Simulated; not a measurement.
# BiSe, r2SCAN0: a self-consistent calculation at fixed positions

Program: an electronic-structure code (development build), plane waves with its own PAW datasets. The cell is a known structure type with other elements put in, then strained and with its atoms displaced. It was generated, and needn't be a real material.

## Input

Lengths are in Å, energies in eV and positions fractional. Keys for the starting density, mixing and convergence are left out.

```yaml
crystal:
  lattice:
    - [0.006722, 3.005203, 3.004484]
    - [3.025668, -0.005235, 3.016442]
    - [3.027901, 3.019393, -0.007468]
  atoms:
    - { symbol: Bi, position: [0.974822, 0.934098, 0.066366] }
    - { symbol: Se, position: [0.48782, 0.553372, 0.42645] }
kpoints:
  mp_grid: { grid: [3, 3, 3], shift: [0, 0, 0] }
magnetization:
  spin_polarized: false
scf:
  occupations: { method: methfessel_paxton, width: 0.0761 }
hamiltonian:
  pseudopotentials: { kind: paw }
  xc: r2scan0
basis:
  ecutwfc: 500
```

## Result

The hybrid ran on the mesh above. Its free energy and density were then corrected to a 5×5×5 mesh, by adding the change that an r2SCAN run showed between the two meshes.

- Free energy: -17885.6917 eV per cell, -8942.8458 eV per atom (its zero depends on the PAW datasets)
- Valence electrons: 31
- k-points at the start of the run: 14
- Spin: not polarised

Electrons near each atom are the smooth valence density's integral over a sphere (radii in Å: Bi 1.40, Se 1.40). The spheres may overlap, only waves up to 11 Å⁻¹ are summed, and the values aren't ionic charges.

| Atom | Electrons |
|---|---|
| Bi 1 | 12.79 |
| Se 2 | 15.07 |

Long-wave Fourier components of the smooth valence density, as the integral over the cell of the density times exp(-iG·r), in electrons:

| h k l | d, Å | Re | Im |
|---|---|---|---|
| 0 0 1 | 3.494 | -2.35 | -8.94 |
| 0 1 0 | 3.490 | -2.91 | 7.54 |
| 1 1 1 | 3.482 | -2.63 | -0.98 |
| 1 0 0 | 3.472 | -2.88 | 0.52 |
| 0 1 1 | 3.023 | 18.7 | 1.36 |
| 1 0 1 | 3.015 | 17.1 | 3.63 |
| 1 1 0 | 3.014 | 17.2 | 1.44 |
| 0 1 -1 | 2.139 | 9.09 | -2.26 |
| 1 1 2 | 2.138 | 11.3 | 3.84 |
| 1 2 1 | 2.136 | 12.4 | 1.57 |
| 1 0 -1 | 2.133 | 11.8 | -0.43 |
| 1 -1 0 | 2.132 | 12.3 | 2.06 |
| 2 1 1 | 2.125 | 12.7 | 3.82 |
| 0 1 2 | 1.824 | -2.50 | -5.46 |

This state isn't known to be the ground state.
